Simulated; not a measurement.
# O4Ba2Zr, PBEsol: a self-consistent calculation at fixed positions

Program: an electronic-structure code (development build), plane waves with its own PAW datasets. The cell matches entry 1534861 of the Crystallography Open Database, at 0.997 times its volume per atom.

## Input

Lengths are in Å, energies in eV and positions fractional. Keys for the starting density, mixing and convergence are left out.

```yaml
crystal:
  lattice:
    - [0.0, 4.199836, 0.0]
    - [4.199836, 0.0, 0.0]
    - [2.099918, 2.099918, -6.785964]
  atoms:
    - { symbol: O, position: [0.172, 0.172, 0.656] }
    - { symbol: O, position: [0.828, 0.828, 0.344] }
    - { symbol: Ba, position: [0.3524, 0.3524, 0.2952] }
    - { symbol: Ba, position: [0.6476, 0.6476, 0.7048] }
    - { symbol: Zr, position: [0.0, 0.0, 0.0] }
    - { symbol: O, position: [0.5, 0.0, 0.0] }
    - { symbol: O, position: [0.0, 0.5, 0.0] }
kpoints:
  mp_grid: { grid: [5, 5, 3], shift: [0.0, 0.0, 0.0] }
magnetization:
  spin_polarized: false
scf:
  occupations: { method: fermi_dirac }
  lower_state_search: "off"
hamiltonian:
  pseudopotentials: { kind: paw }
  xc: pbesol
basis:
  ecutwfc: 420
```

## Result

- Free energy: -18108.6872 eV per cell, -2586.9553 eV per atom (its zero depends on the PAW datasets)
- Energy extrapolated to zero smearing: -18108.6872 eV per cell
- Valence electrons: 56
- k-points at the start of the run: 24
- Spin: not polarised

Electrons near each atom are the smooth valence density's integral over a sphere (radii in Å: O 0.95, Ba 1.40, Zr 1.40). The spheres may overlap, only waves up to 11 Å⁻¹ are summed, and the values aren't ionic charges.

| Atom | Electrons |
|---|---|
| O 1 | 5.56 |
| O 2 | 5.56 |
| Ba 3 | 7.42 |
| Ba 4 | 7.42 |
| Zr 5 | 10.24 |
| O 6 | 5.70 |
| O 7 | 5.70 |

Long-wave Fourier components of the smooth valence density, as its integral over the cell times exp(-iG·r), in electrons:

| h k l | d, Å | Re | Im |
|---|---|---|---|
| 0 0 1 | 6.786 | 10.7 | 0.00 |
| 0 1 0 | 4.012 | 6.25 | 0.00 |
| 0 1 1 | 4.012 | 6.25 | 0.00 |
| 1 0 0 | 4.012 | 6.25 | 0.00 |
| 1 0 1 | 4.012 | 6.25 | 0.00 |
| 0 0 2 | 3.393 | 5.43 | 0.00 |
| 0 1 2 | 3.078 | 3.53 | 0.00 |
| 0 1 -1 | 3.078 | 3.53 | 0.00 |
| 1 0 2 | 3.078 | 3.53 | 0.00 |
| 1 0 -1 | 3.078 | 3.53 | 0.00 |
| 1 1 1 | 2.970 | 12.6 | 0.00 |
| 1 -1 0 | 2.970 | 12.6 | 0.00 |
| 1 1 0 | 2.721 | -9.57 | 0.00 |
| 1 1 2 | 2.721 | -9.57 | 0.00 |

This state isn't known to be the ground state.
